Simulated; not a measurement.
# Na2Au2O4, r2SCAN: a self-consistent calculation at fixed positions

Program: an electronic-structure code (development build), plane waves with its own PAW datasets. The cell is strained, with displaced atoms. It was generated, and needn't be a real material.

## Input

Lengths are in Å, energies in eV and positions fractional. Keys for the starting density, mixing and convergence are left out.

```yaml
crystal:
  lattice:
    - [3.79962, -0.013398, 0.029743]
    - [1.919368, -5.950911, 0.071391]
    - [-0.043405, 0.056505, -5.599378]
  atoms:
    - { symbol: Na, position: [0.327394, 0.379657, 0.74908] }
    - { symbol: Na, position: [0.695488, 0.633402, 0.255659] }
    - { symbol: Au, position: [0.968725, 0.0588, 0.774146] }
    - { symbol: Au, position: [0.985918, 0.980327, 0.259408] }
    - { symbol: O, position: [0.125944, 0.756285, 0.999875] }
    - { symbol: O, position: [0.882543, 0.237108, 0.508204] }
    - { symbol: O, position: [0.882903, 0.249424, 0.993987] }
    - { symbol: O, position: [0.096798, 0.759318, 0.499599] }
kpoints:
  mp_grid: { grid: [5, 3, 3], shift: [0.5, 0.5, 0.5] }
magnetization:
  spin_polarized: false
scf:
  occupations: { method: fermi_dirac, width: 0.011 }
  lower_state_search: "off"
hamiltonian:
  pseudopotentials: { kind: paw }
  xc: r2scan
basis:
  ecutwfc: 500
```

## Result

- Free energy: -31570.8127 eV per cell, -3946.3516 eV per atom (its zero depends on the PAW datasets)
- Energy extrapolated to zero smearing: -31570.8127 eV per cell
- Valence electrons: 80
- k-points at the start of the run: 23
- Spin: not polarised

Electrons near each atom are the smooth valence density's integral over a sphere (radii in Å: Na 1.40, Au 1.40, O 0.95). The spheres may overlap, only waves up to 11 Å⁻¹ are summed, and the values aren't ionic charges.

| Atom | Electrons |
|---|---|
| Na 1 | 8.35 |
| Na 2 | 8.33 |
| Au 3 | 18.97 |
| Au 4 | 18.33 |
| O 5 | 5.62 |
| O 6 | 5.74 |
| O 7 | 5.95 |
| O 8 | 5.64 |

Long-wave Fourier components of the smooth valence density, as the integral over the cell of the density times exp(-iG·r), in electrons:

| h k l | d, Å | Re | Im |
|---|---|---|---|
| 0 1 0 | 5.943 | 21.4 | -3.30 |
| 0 0 1 | 5.598 | 1.15 | 0.31 |
| 0 1 -1 | 4.115 | -17.0 | 0.35 |
| 0 1 1 | 4.036 | 18.7 | -2.43 |
| 1 1 0 | 3.626 | 34.3 | 1.33 |
| 1 0 0 | 3.612 | 35.2 | 4.46 |
| 1 1 -1 | 3.072 | 9.09 | -2.69 |
| 1 0 -1 | 3.047 | -10.1 | 0.38 |
| 1 0 1 | 3.023 | 11.3 | -1.44 |
| 1 1 1 | 3.015 | -6.11 | 0.60 |
| 0 2 0 | 2.972 | 1.48 | -4.80 |
| 0 0 2 | 2.799 | -17.0 | 4.85 |
| 1 2 0 | 2.751 | 19.3 | -3.96 |
| 1 -1 0 | 2.733 | 21.1 | 4.73 |

This state isn't known to be the ground state.
